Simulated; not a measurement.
# Au3In3La3, PBEsol: a self-consistent calculation at fixed positions

Program: an electronic-structure code (development build), plane waves with its own PAW datasets. The cell is a slab in vacuum. It was generated, and needn't be a real material.

## Input

Lengths are in Å, energies in eV and positions fractional. Keys for the starting density, mixing and convergence are left out.

```yaml
crystal:
  lattice:
    - [4.203013, 0.0, 0.0]
    - [-0.001653, -7.761012, 0.0]
    - [0.0, 0.0, 13.82029]
  atoms:
    - { symbol: Au, position: [0.458774, 0.587497, 0.413554] }
    - { symbol: In, position: [0.964381, 0.97081, 0.04953] }
    - { symbol: In, position: [0.989703, 0.481743, 0.305366] }
    - { symbol: In, position: [0.99886, 0.81407, 0.404373] }
    - { symbol: Au, position: [0.003063, 0.566912, 0.092739] }
    - { symbol: Au, position: [0.958171, 0.094497, 0.278149] }
    - { symbol: La, position: [0.484655, 0.812564, 0.221857] }
    - { symbol: La, position: [0.49881, 0.294447, 0.131516] }
    - { symbol: La, position: [0.436311, 0.209509, 0.425533] }
kpoints:
  mp_grid: { grid: [4, 3, 1], shift: [0.5, 0.5, 0.0] }
magnetization:
  spin_polarized: false
scf:
  occupations: { method: fermi_dirac, width: 0.1276 }
  lower_state_search: "off"
hamiltonian:
  pseudopotentials: { kind: paw }
  xc: pbesol
basis:
  ecutwfc: 420
```

## Result

- Free energy: -74082.8780 eV per cell, -8231.4309 eV per atom (its zero depends on the PAW datasets)
- Energy extrapolated to zero smearing: -74082.6542 eV per cell
- Valence electrons: 129
- k-points at the start of the run: 6
- Spin: not polarised

Electrons near each atom are the smooth valence density's integral over a sphere (radii in Å: Au 1.40, In 1.40, La 1.40). The spheres may overlap, only waves up to 11 Å⁻¹ are summed, and the values aren't ionic charges.

| Atom | Electrons |
|---|---|
| Au 1 | 17.99 |
| In 2 | 11.37 |
| In 3 | 11.63 |
| In 4 | 11.58 |
| Au 5 | 17.80 |
| Au 6 | 17.93 |
| La 7 | 8.22 |
| La 8 | 8.17 |
| La 9 | 8.20 |

Long-wave Fourier components of the smooth valence density, as its integral over the cell times exp(-iG·r), in electrons:

| h k l | d, Å | Re | Im |
|---|---|---|---|
| 0 0 1 | 13.820 | -6.70 | -83.5 |
| 0 1 0 | 7.761 | -8.74 | 9.19 |
| 0 0 2 | 6.910 | -0.57 | 12.3 |
| 0 1 1 | 6.767 | 7.17 | 1.07 |
| 0 1 -1 | 6.767 | 2.68 | -7.61 |
| 0 1 2 | 5.161 | -12.3 | 10.6 |
| 0 1 -2 | 5.161 | -3.82 | 11.3 |
| 0 0 3 | 4.607 | 13.1 | -35.0 |
| 1 0 0 | 4.203 | 25.2 | -0.46 |
| 1 0 1 | 4.021 | 20.3 | -12.7 |
| 1 0 -1 | 4.021 | 17.8 | 24.5 |
| 0 1 3 | 3.961 | 22.1 | 21.0 |
| 0 1 -3 | 3.961 | -10.5 | -21.0 |
| 0 2 0 | 3.881 | 18.5 | -19.8 |

This state isn't known to be the ground state.
